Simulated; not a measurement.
# Pt4ClTe2Dy, a composed functional: a self-consistent calculation at fixed positions

Program: an electronic-structure code (development build), plane waves with its own PAW datasets. The cell is a known structure type with other elements put in, at an estimated volume. It was generated, and needn't be a real material.

## Input

Lengths are in Å, energies in eV and positions fractional. Keys for the starting density, mixing and convergence are left out.

```yaml
crystal:
  lattice:
    - [4.161605, 0.0, 0.0]
    - [0.0, 4.161605, 0.0]
    - [0.0, 0.0, 9.599303]
  atoms:
    - { symbol: Pt, position: [0.5, 0.0, 0.842] }
    - { symbol: Pt, position: [0.0, 0.5, 0.842] }
    - { symbol: Pt, position: [0.5, 0.0, 0.158] }
    - { symbol: Pt, position: [0.0, 0.5, 0.158] }
    - { symbol: Cl, position: [0.0, 0.0, 0.5] }
    - { symbol: Te, position: [0.5, 0.5, 0.7187] }
    - { symbol: Te, position: [0.5, 0.5, 0.2813] }
    - { symbol: Dy, position: [0.0, 0.0, 0.0] }
kpoints:
  mp_grid: { grid: [4, 4, 2], shift: [0.5, 0.5, 0.0] }
magnetization:
  spin_polarized: false
scf:
  occupations: { method: fermi_dirac }
hamiltonian:
  pseudopotentials: { kind: paw }
  xc: { exchange: r2scan, correlation: pbe }
basis:
  ecutwfc: 500
```

## Result

- Free energy: -75822.5460 eV per cell, -9477.8183 eV per atom (its zero depends on the PAW datasets)
- Energy extrapolated to zero smearing: -75822.4068 eV per cell
- Valence electrons: 131
- k-points at the start of the run: 16 (the crystal's symmetry wasn't imposed)
- Spin: not polarised

Electrons near each atom are the smooth valence density's integral over a sphere (radii in Å: Pt 1.40, Cl 1.28, Te 1.40, Dy 1.40). The spheres may overlap, only waves up to 11 Å⁻¹ are summed, and the values aren't ionic charges.

| Atom | Electrons |
|---|---|
| Pt 1 | 17.55 |
| Pt 2 | 17.55 |
| Pt 3 | 17.55 |
| Pt 4 | 17.55 |
| Cl 5 | 6.16 |
| Te 6 | 14.68 |
| Te 7 | 14.68 |
| Dy 8 | 18.73 |

Long-wave Fourier components of the smooth valence density, as its integral over the cell times exp(-iG·r), in electrons:

| h k l | d, Å | Re | Im |
|---|---|---|---|
| 0 0 1 | 9.599 | 43.6 | 0.00 |
| 0 0 2 | 4.800 | -24.8 | 0.00 |
| 0 1 0 | 4.162 | -2.99 | 0.00 |
| 1 0 0 | 4.162 | -2.97 | 0.00 |
| 0 1 1 | 3.818 | 14.3 | 0.00 |
| 0 1 -1 | 3.818 | 14.3 | 0.00 |
| 1 0 1 | 3.818 | 14.3 | 0.00 |
| 1 0 -1 | 3.818 | 14.3 | 0.00 |
| 0 0 3 | 3.200 | -25.4 | 0.00 |
| 0 1 2 | 3.144 | 34.7 | 0.00 |
| 0 1 -2 | 3.144 | 34.7 | 0.00 |
| 1 0 2 | 3.144 | 34.7 | 0.00 |
| 1 0 -2 | 3.144 | 34.7 | 0.00 |
| 1 1 0 | 2.943 | -8.57 | 0.00 |

This state isn't known to be the ground state.
